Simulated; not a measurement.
# Bi4S4Br4, PBE: a self-consistent calculation at fixed positions

Program: an electronic-structure code (development build), plane waves with its own PAW datasets. The cell is a crystal's, with a point defect. It was generated, and needn't be a real material.

## Input

Lengths are in Å, energies in eV and positions fractional. Keys for the starting density, mixing and convergence are left out.

```yaml
crystal:
  lattice:
    - [8.253278, 0.001562, 0.046513]
    - [0.00189, 9.745089, 0.023483]
    - [0.023257, 0.009708, 4.064029]
  atoms:
    - { symbol: Bi, position: [0.139219, 0.120818, 0.248338] }
    - { symbol: Bi, position: [0.855307, 0.859849, 0.725165] }
    - { symbol: Bi, position: [0.637327, 0.362632, 0.274656] }
    - { symbol: Bi, position: [0.36767, 0.633719, 0.761694] }
    - { symbol: S, position: [0.803952, 0.033229, 0.261703] }
    - { symbol: Br, position: [0.206513, 0.962271, 0.755522] }
    - { symbol: S, position: [0.30087, 0.462854, 0.252293] }
    - { symbol: S, position: [0.687855, 0.547242, 0.74132] }
    - { symbol: Br, position: [0.490859, 0.815444, 0.262963] }
    - { symbol: S, position: [0.529303, 0.167403, 0.74462] }
    - { symbol: Br, position: [0.994037, 0.677544, 0.249892] }
    - { symbol: Br, position: [0.017281, 0.315517, 0.738508] }
kpoints:
  mp_grid: { grid: [2, 2, 5], shift: [0.0, 0.0, 0.0] }
magnetization:
  spin_polarized: false
scf:
  occupations: { method: fermi_dirac }
  lower_state_search: "off"
hamiltonian:
  pseudopotentials: { kind: paw }
  xc: pbe
basis:
  ecutwfc: 420
```

## Result

- Free energy: -64329.9979 eV per cell, -5360.8332 eV per atom (its zero depends on the PAW datasets)
- Energy extrapolated to zero smearing: -64329.9830 eV per cell
- Valence electrons: 112
- k-points at the start of the run: 12
- Spin: not polarised

Electrons near each atom are the smooth valence density's integral over a sphere (radii in Å: Bi 1.40, S 1.32, Br 1.40). The spheres may overlap, only waves up to 11 Å⁻¹ are summed, and the values aren't ionic charges.

| Atom | Electrons |
|---|---|
| Bi 1 | 12.67 |
| Bi 2 | 12.63 |
| Bi 3 | 12.59 |
| Bi 4 | 12.67 |
| S 5 | 5.21 |
| Br 6 | 6.20 |
| S 7 | 5.22 |
| S 8 | 5.24 |
| Br 9 | 6.10 |
| S 10 | 5.08 |
| Br 11 | 6.06 |
| Br 12 | 6.03 |

Long-wave Fourier components of the smooth valence density, as its integral over the cell times exp(-iG·r), in electrons:

| h k l | d, Å | Re | Im |
|---|---|---|---|
| 0 1 0 | 9.745 | 1.41 | 2.51 |
| 1 0 0 | 8.253 | -0.49 | -0.17 |
| 1 1 0 | 6.299 | 18.5 | -1.46 |
| 1 -1 0 | 6.297 | 18.4 | 0.16 |
| 0 2 0 | 4.872 | -0.74 | -0.82 |
| 1 2 0 | 4.196 | -22.5 | -2.84 |
| 1 -2 0 | 4.195 | 22.8 | -3.02 |
| 2 0 0 | 4.126 | -2.59 | -1.73 |
| 0 0 1 | 4.064 | -3.46 | -0.06 |
| 2 1 0 | 3.800 | -30.4 | -0.50 |
| 2 -1 0 | 3.799 | 26.7 | -1.02 |
| 0 1 1 | 3.757 | -17.8 | 0.18 |
| 0 1 -1 | 3.744 | 17.1 | 0.90 |
| 1 0 1 | 3.662 | -0.59 | -3.85 |

This state isn't known to be the ground state.
